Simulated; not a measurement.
# CoYbO3, PBE with spin-orbit coupling: a self-consistent calculation at fixed positions

Program: an electronic-structure code (development build), plane waves with its own PAW datasets. The cell is a known structure type with other elements put in, at an estimated volume. It was generated, and needn't be a real material.

## Input

Lengths are in Å, energies in eV and positions fractional. Keys for the starting density, mixing and convergence are left out.

```yaml
crystal:
  lattice:
    - [3.568463, 0.0, 0.0]
    - [0.0, 3.568463, 0.0]
    - [0.0, 0.0, 3.568463]
  atoms:
    - { symbol: Co, position: [0.5, 0.5, 0.5], spin: 3, spin_axis: [0.28724, 0.16982, 0.94268] }
    - { symbol: Yb, position: [0.0, 0.0, 0.0], spin: 1, spin_axis: [0.28724, 0.16982, 0.94268] }
    - { symbol: O, position: [0.5, 0.5, 0.0] }
    - { symbol: O, position: [0.0, 0.5, 0.5] }
    - { symbol: O, position: [0.5, 0.0, 0.5] }
kpoints:
  mp_grid: { grid: [5, 5, 5], shift: [0.0, 0.0, 0.0] }
magnetization:
  noncollinear: true
  spin_orbit: true
scf:
  occupations: { method: fermi_dirac }
hamiltonian:
  pseudopotentials: { kind: paw_fr }
  xc: pbe
basis:
  ecutwfc: 420
```

## Result

- Free energy: -20640.8620 eV per cell, -4128.1724 eV per atom (its zero depends on the PAW datasets)
- Energy extrapolated to zero smearing: -20640.7391 eV per cell
- Valence electrons: 59
- k-points at the start of the run: 63
- Spin: spinor wavefunctions
- Total spin moment of the cell: about (0.9, 0.8, 1.1) μB

Electrons near each atom are the smooth valence density's integral over a sphere (radii in Å: Co 1.39, Yb 1.40, O 0.95). The spheres may overlap, only waves up to 11 Å⁻¹ are summed, and the values aren't ionic charges. The spin moments are the program's own, under a smooth weight round each atom that overlaps its neighbours', so an atom can show some of a neighbour's spin and they needn't add up to the total.

| Atom | Electrons | Spin moment (x, y, z), μB |
|---|---|---|
| Co 1 | 19.51 | 0.59, 0.49, 0.68 |
| Yb 2 | 22.09 | 0.21, 0.18, 0.24 |
| O 3 | 5.84 | 0.13, 0.11, 0.15 |
| O 4 | 5.84 | 0.13, 0.11, 0.15 |
| O 5 | 5.84 | 0.13, 0.11, 0.15 |

Long-wave Fourier components of the smooth valence density, as the integral over the cell of the density times exp(-iG·r), in electrons:

| h k l | d, Å | Re | Im |
|---|---|---|---|
| 0 0 1 | 3.568 | -0.38 | 0.00 |
| 0 1 0 | 3.568 | -0.38 | 0.00 |
| 1 0 0 | 3.568 | -0.38 | 0.00 |
| 0 1 1 | 2.523 | 21.9 | 0.00 |
| 0 1 -1 | 2.523 | 21.9 | 0.00 |
| 1 0 1 | 2.523 | 21.9 | 0.00 |
| 1 0 -1 | 2.523 | 21.9 | 0.00 |
| 1 1 0 | 2.523 | 21.9 | 0.00 |
| 1 -1 0 | 2.523 | 21.9 | 0.00 |
| 1 1 1 | 2.060 | 11.9 | 0.00 |
| 1 1 -1 | 2.060 | 11.9 | 0.00 |
| 1 -1 1 | 2.060 | 11.9 | 0.00 |
| 1 -1 -1 | 2.060 | 11.9 | 0.00 |
| 0 0 2 | 1.784 | 26.6 | 0.00 |

This state isn't known to be the ground state.
